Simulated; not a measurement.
# Na2Eu2W2S8, a composed functional: a self-consistent calculation at fixed positions

Program: an electronic-structure code (development build), plane waves with its own PAW datasets. The cell is a known structure type with other elements put in, at an estimated volume. It was generated, and needn't be a real material.

## Input

Lengths are in Å, energies in eV and positions fractional. Keys for the starting density, mixing and convergence are left out.

```yaml
crystal:
  lattice:
    - [-10.032247, 0.0, 0.0]
    - [0.0, -4.997812, 3.393265]
    - [0.0, 4.997812, 3.393265]
  atoms:
    - { symbol: Na, position: [0.75, 0.7772, 0.4094] }
    - { symbol: Na, position: [0.25, 0.4094, 0.7772] }
    - { symbol: Eu, position: [0.5, 0.03778, 0.03778] }
    - { symbol: Eu, position: [0.0, 0.03778, 0.03778] }
    - { symbol: W, position: [0.25, 0.78297, 0.34903] }
    - { symbol: W, position: [0.75, 0.34903, 0.78297] }
    - { symbol: S, position: [0.4285, 0.5986, 0.1728] }
    - { symbol: S, position: [0.5715, 0.1728, 0.5986] }
    - { symbol: S, position: [0.0715, 0.5986, 0.1728] }
    - { symbol: S, position: [0.9285, 0.1728, 0.5986] }
    - { symbol: S, position: [0.25, 0.8603, 0.7297] }
    - { symbol: S, position: [0.75, 0.7297, 0.8603] }
    - { symbol: S, position: [0.75, 0.3113, 0.1275] }
    - { symbol: S, position: [0.25, 0.1275, 0.3113] }
kpoints:
  mp_grid: { grid: [2, 3, 3], shift: [0.5, 0.0, 0.0] }
magnetization:
  spin_polarized: false
scf:
  occupations: { method: fermi_dirac }
  lower_state_search: standard
hamiltonian:
  pseudopotentials: { kind: paw }
  xc: { exchange: r2scan, correlation: pbe }
basis:
  ecutwfc: 500
```

## Result

- Free energy: -48575.1593 eV per cell, -3469.6542 eV per atom (its zero depends on the PAW datasets)
- Energy extrapolated to zero smearing: -48574.9359 eV per cell
- Valence electrons: 128
- k-points at the start of the run: 4
- Spin: not polarised

Electrons near each atom are the smooth valence density's integral over a sphere (radii in Å: Na 1.40, Eu 1.40, W 1.40, S 1.32). The spheres may overlap, only waves up to 11 Å⁻¹ are summed, and the values aren't ionic charges.

| Atom | Electrons |
|---|---|
| Na 1 | 8.26 |
| Na 2 | 8.26 |
| Eu 3 | 14.62 |
| Eu 4 | 14.62 |
| W 5 | 13.08 |
| W 6 | 13.08 |
| S 7 | 5.54 |
| S 8 | 5.54 |
| S 9 | 5.54 |
| S 10 | 5.54 |
| S 11 | 5.59 |
| S 12 | 5.59 |
| S 13 | 5.61 |
| S 14 | 5.61 |

Long-wave Fourier components of the smooth valence density, as its integral over the cell times exp(-iG·r), in electrons:

| h k l | d, Å | Re | Im |
|---|---|---|---|
| 0 0 1 | 5.615 | 17.9 | -3.48 |
| 0 1 0 | 5.615 | 17.9 | -3.48 |
| 2 0 0 | 5.016 | -17.5 | 0.00 |
| 0 1 -1 | 4.998 | -10.1 | 0.00 |
| 1 0 1 | 4.900 | -13.0 | 3.81 |
| 1 0 -1 | 4.900 | 13.0 | 3.81 |
| 1 1 0 | 4.900 | 13.0 | -3.81 |
| 1 -1 0 | 4.900 | -13.0 | -3.81 |
| 1 1 -1 | 4.473 | 1.33 | 0.00 |
| 1 -1 1 | 4.473 | -1.33 | 0.00 |
| 2 0 1 | 3.741 | 25.7 | -11.8 |
| 2 0 -1 | 3.741 | 25.7 | 11.8 |
| 2 1 0 | 3.741 | 25.7 | -11.8 |
| 2 -1 0 | 3.741 | 25.7 | 11.8 |

This state isn't known to be the ground state.
